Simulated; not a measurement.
# Y2Ir4, PBE with spin-orbit coupling: a self-consistent calculation at fixed positions

Program: an electronic-structure code (development build), plane waves with its own PAW datasets. The cell is strained, with displaced atoms. It was generated, and needn't be a real material.

## Input

Lengths are in Å, energies in eV and positions fractional. Keys for the starting density, mixing and convergence are left out.

```yaml
crystal:
  lattice:
    - [-0.055668, 3.796734, 3.852243]
    - [3.762476, -0.04094, 3.837516]
    - [3.741111, 3.760642, -0.019575]
  atoms:
    - { symbol: "Y", position: [0.995932, 0.967926, 0.998348] }
    - { symbol: "Y", position: [0.249227, 0.272292, 0.240653] }
    - { symbol: Ir, position: [0.618003, 0.63112, 0.635943] }
    - { symbol: Ir, position: [0.12389, 0.611283, 0.655684] }
    - { symbol: Ir, position: [0.625596, 0.63939, 0.103966] }
    - { symbol: Ir, position: [0.6245, 0.134105, 0.60078] }
kpoints:
  mp_grid: { grid: [4, 4, 4], shift: [0.0, 0.0, 0.5] }
magnetization:
  noncollinear: true
  spin_orbit: true
scf:
  occupations: { method: gaussian, width: 0.0242 }
hamiltonian:
  pseudopotentials: { kind: paw_fr }
  xc: pbe
basis:
  ecutwfc: 420
```

## Result

- Free energy: -55571.9021 eV per cell, -9261.9837 eV per atom (its zero depends on the PAW datasets)
- Energy extrapolated to zero smearing: -55571.9014 eV per cell
- Valence electrons: 90
- k-points at the start of the run: 32
- Spin: spinor wavefunctions, with every site's spin moment under 0.01 μB

Electrons near each atom are the smooth valence density's integral over a sphere (radii in Å: Y 1.40, Ir 1.40). The spheres may overlap, only waves up to 11 Å⁻¹ are summed, and the values aren't ionic charges.

| Atom | Electrons |
|---|---|
| Y 1 | 8.98 |
| Y 2 | 8.95 |
| Ir 3 | 16.10 |
| Ir 4 | 16.08 |
| Ir 5 | 16.10 |
| Ir 6 | 16.04 |

Long-wave Fourier components of the smooth valence density, as its integral over the cell times exp(-iG·r), in electrons:

| h k l | d, Å | Re | Im |
|---|---|---|---|
| 1 0 0 | 4.442 | -11.4 | 11.0 |
| 0 1 0 | 4.419 | -12.3 | 12.5 |
| 0 0 1 | 4.385 | -8.18 | 13.2 |
| 1 1 1 | 4.355 | -9.70 | -10.1 |
| 1 1 0 | 3.854 | -1.66 | 2.44 |
| 1 0 1 | 3.799 | 2.29 | -0.35 |
| 0 1 1 | 3.779 | -4.35 | 2.01 |
| 1 0 -1 | 2.711 | 9.17 | -1.08 |
| 0 1 -1 | 2.708 | 8.99 | 6.55 |
| 1 -1 0 | 2.707 | 8.92 | 1.52 |
| 2 1 1 | 2.704 | 8.86 | 3.09 |
| 1 2 1 | 2.686 | 8.47 | 0.91 |
| 1 1 2 | 2.652 | 8.22 | 0.34 |
| 2 1 0 | 2.326 | 13.8 | 15.4 |

This state isn't known to be the ground state.
